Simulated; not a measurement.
# Tl2Pd2, r2SCAN: a self-consistent calculation at fixed positions

Program: an electronic-structure code (development build), plane waves with its own PAW datasets. The cell is a known structure type with other elements put in, then strained and with its atoms displaced. It was generated, and needn't be a real material.

## Input

Lengths are in Å, energies in eV and positions fractional. Keys for the starting density, mixing and convergence are left out.

```yaml
crystal:
  lattice:
    - [4.179164, -0.075683, 0.013275]
    - [-2.155126, 3.48901, -0.047077]
    - [0.017857, -0.062813, 5.516571]
  atoms:
    - { symbol: Tl, position: [0.333996, 0.67522, 0.258144] }
    - { symbol: Tl, position: [0.684578, 0.355557, 0.755506] }
    - { symbol: Pd, position: [0.981044, 0.002226, 0.004689] }
    - { symbol: Pd, position: [0.010061, 0.013544, 0.488856] }
kpoints:
  mp_grid: { grid: [5, 5, 3], shift: [0.5, 0.0, 0.0] }
magnetization:
  spin_polarized: false
scf:
  occupations: { method: fermi_dirac }
  lower_state_search: "off"
hamiltonian:
  pseudopotentials: { kind: paw }
  xc: r2scan
basis:
  ecutwfc: 500
```

## Result

- Free energy: -36889.2031 eV per cell, -9222.3008 eV per atom (its zero depends on the PAW datasets)
- Energy extrapolated to zero smearing: -36889.1810 eV per cell
- Valence electrons: 62
- k-points at the start of the run: 38
- Spin: not polarised

Electrons near each atom are the smooth valence density's integral over a sphere (radii in Å: Tl 1.40, Pd 1.40). The spheres may overlap, only waves up to 11 Å⁻¹ are summed, and the values aren't ionic charges.

| Atom | Electrons |
|---|---|
| Tl 1 | 11.48 |
| Tl 2 | 11.44 |
| Pd 3 | 17.49 |
| Pd 4 | 17.49 |

Long-wave Fourier components of the smooth valence density, as its integral over the cell times exp(-iG·r), in electrons:

| h k l | d, Å | Re | Im |
|---|---|---|---|
| 0 0 1 | 5.515 | -0.14 | -1.56 |
| 1 -1 0 | 3.633 | 18.1 | 1.74 |
| 1 0 0 | 3.516 | 18.7 | 1.16 |
| 0 1 0 | 3.449 | 17.3 | -0.45 |
| 1 -1 1 | 3.058 | 12.2 | 0.09 |
| 1 -1 -1 | 3.010 | -12.0 | 1.51 |
| 1 0 -1 | 2.974 | 12.2 | 3.09 |
| 1 0 1 | 2.955 | -12.0 | 2.18 |
| 0 1 -1 | 2.955 | -11.2 | 2.58 |
| 0 1 1 | 2.894 | 11.1 | -1.88 |
| 0 0 2 | 2.758 | 9.02 | 1.97 |
| 1 -1 2 | 2.215 | 21.5 | 1.80 |
| 1 -1 -2 | 2.179 | 21.2 | 1.20 |
| 0 1 -2 | 2.178 | 21.5 | -1.54 |

This state isn't known to be the ground state.
